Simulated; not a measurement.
# Tl3OSi2Os2Nd, a composed functional: a self-consistent calculation at fixed positions

Program: an electronic-structure code (development build), plane waves with its own PAW datasets. The cell is a stack of two films. It was generated, and needn't be a real material.

## Input

Lengths are in Å, energies in eV and positions fractional. Keys for the starting density, mixing and convergence are left out.

```yaml
crystal:
  lattice:
    - [4.393043, 0.029486, 0.131401]
    - [0.029486, 4.308184, 0.026646]
    - [0.317916, 0.064468, 11.138906]
  atoms:
    - { symbol: Tl, position: [0.464634, 0.001771, 0.330048] }
    - { symbol: Tl, position: [0.029125, 0.501244, 0.33922] }
    - { symbol: Tl, position: [0.1033, 0.935714, 0.104609] }
    - { symbol: O, position: [0.552294, 0.536508, 0.079255] }
    - { symbol: Si, position: [0.96012, 0.645318, 0.568835] }
    - { symbol: Si, position: [0.570806, 0.174731, 0.783107] }
    - { symbol: Os, position: [0.579251, 0.659128, 0.679258] }
    - { symbol: Os, position: [0.986202, 0.229978, 0.653746] }
    - { symbol: Nd, position: [0.0114, 0.629399, 0.870362] }
kpoints:
  mp_grid: { grid: [4, 4, 2], shift: [0.5, 0.0, 0.0] }
magnetization:
  spin_polarized: false
scf:
  occupations: { method: gaussian, width: 0.1247 }
  lower_state_search: standard
hamiltonian:
  pseudopotentials: { kind: paw }
  xc: { exchange: r2scan, correlation: pbesol }
basis:
  ecutwfc: 500
```

## Result

- Free energy: -66439.5070 eV per cell, -7382.1674 eV per atom (its zero depends on the PAW datasets)
- Energy extrapolated to zero smearing: -66439.4334 eV per cell
- Valence electrons: 99
- k-points at the start of the run: 16
- Spin: not polarised

Electrons near each atom are the smooth valence density's integral over a sphere (radii in Å: Tl 1.40, O 0.95, Si 1.40, Os 1.40, Nd 1.40). The spheres may overlap, only waves up to 11 Å⁻¹ are summed, and the values aren't ionic charges.

| Atom | Electrons |
|---|---|
| Tl 1 | 11.27 |
| Tl 2 | 11.36 |
| Tl 3 | 11.22 |
| O 4 | 5.40 |
| Si 5 | 4.97 |
| Si 6 | 3.82 |
| Os 7 | 15.28 |
| Os 8 | 15.25 |
| Nd 9 | 11.50 |

Long-wave Fourier components of the smooth valence density, as its integral over the cell times exp(-iG·r), in electrons:

| h k l | d, Å | Re | Im |
|---|---|---|---|
| 0 0 1 | 11.124 | -6.39 | 9.49 |
| 0 0 2 | 5.562 | -19.1 | -9.96 |
| 1 0 0 | 4.387 | 13.3 | 0.23 |
| 0 1 0 | 4.308 | -8.55 | 9.43 |
| 1 0 1 | 4.165 | -9.92 | -0.65 |
| 0 1 1 | 4.032 | 1.23 | -2.61 |
| 1 0 -1 | 4.002 | 14.3 | -8.56 |
| 0 1 -1 | 4.002 | 1.71 | 20.0 |
| 0 0 3 | 3.708 | 27.3 | -7.83 |
| 1 0 2 | 3.547 | 8.62 | -1.12 |
| 0 1 2 | 3.425 | -2.22 | -3.22 |
| 0 1 -2 | 3.387 | 3.72 | 5.50 |
| 1 0 -2 | 3.351 | -1.49 | -4.14 |
| 1 1 0 | 3.094 | -5.78 | -15.8 |

This state isn't known to be the ground state.
